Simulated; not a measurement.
# Cs4Ga2As4, PBE: a self-consistent calculation at fixed positions

Program: an electronic-structure code (development build), plane waves with its own PAW datasets. The cell is a known structure type with other elements put in, then strained and with its atoms displaced. It was generated, and needn't be a real material.

## Input

Lengths are in Å, energies in eV and positions fractional. Keys for the starting density, mixing and convergence are left out.

```yaml
crystal:
  lattice:
    - [0.033224, 0.057014, 6.371224]
    - [6.965937, -3.851884, 3.18932]
    - [7.060366, 4.095102, -3.114669]
  atoms:
    - { symbol: Cs, position: [0.352283, 0.011842, 0.669834] }
    - { symbol: Cs, position: [0.661853, 0.988032, 0.292055] }
    - { symbol: Cs, position: [0.155575, 0.724481, 0.968302] }
    - { symbol: Cs, position: [0.832176, 0.322037, 0.986652] }
    - { symbol: Ga, position: [0.22486, 0.486009, 0.519977] }
    - { symbol: Ga, position: [0.713902, 0.530802, 0.46347] }
    - { symbol: As, position: [0.381019, 0.694878, 0.481572] }
    - { symbol: As, position: [0.678726, 0.24373, 0.561136] }
    - { symbol: As, position: [0.126287, 0.45434, 0.698408] }
    - { symbol: As, position: [0.861773, 0.569267, 0.261188] }
kpoints:
  mp_grid: { grid: [4, 3, 3], shift: [0.0, 0.0, 0.5] }
magnetization:
  spin_polarized: false
scf:
  occupations: { method: fermi_dirac }
  lower_state_search: "off"
hamiltonian:
  pseudopotentials: { kind: paw }
  xc: pbe
basis:
  ecutwfc: 420
```

## Result

- Free energy: -49672.7500 eV per cell, -4967.2750 eV per atom (its zero depends on the PAW datasets)
- Energy extrapolated to zero smearing: -49672.6147 eV per cell
- Valence electrons: 122
- k-points at the start of the run: 19
- Spin: not polarised

Electrons near each atom are the smooth valence density's integral over a sphere (radii in Å: Cs 1.40, Ga 1.40, As 1.40). The spheres may overlap, only waves up to 11 Å⁻¹ are summed, and the values aren't ionic charges.

| Atom | Electrons |
|---|---|
| Cs 1 | 6.70 |
| Cs 2 | 6.70 |
| Cs 3 | 6.69 |
| Cs 4 | 6.69 |
| Ga 5 | 13.30 |
| Ga 6 | 12.65 |
| As 7 | 14.30 |
| As 8 | 13.97 |
| As 9 | 14.78 |
| As 10 | 14.27 |

Long-wave Fourier components of the smooth valence density, as its integral over the cell times exp(-iG·r), in electrons:

| h k l | d, Å | Re | Im |
|---|---|---|---|
| 0 0 1 | 7.050 | -47.0 | 3.08 |
| 0 1 1 | 7.010 | 40.2 | 0.96 |
| 0 1 0 | 6.851 | -43.8 | 2.96 |
| 1 1 0 | 5.822 | -2.29 | 0.11 |
| 1 0 -1 | 5.778 | -6.39 | 1.02 |
| 1 0 0 | 5.025 | 1.19 | 3.91 |
| 1 1 -1 | 4.942 | 5.05 | -5.74 |
| 1 1 1 | 4.141 | -16.1 | 3.03 |
| 0 1 2 | 4.095 | -28.5 | 0.92 |
| 1 0 -2 | 4.064 | -10.3 | -3.01 |
| 1 -1 -1 | 4.030 | 20.4 | -2.74 |
| 1 2 0 | 4.016 | 21.6 | 1.83 |
| 0 1 -1 | 4.000 | 7.02 | -0.91 |
| 0 2 1 | 3.978 | -29.0 | 7.42 |

This state isn't known to be the ground state.
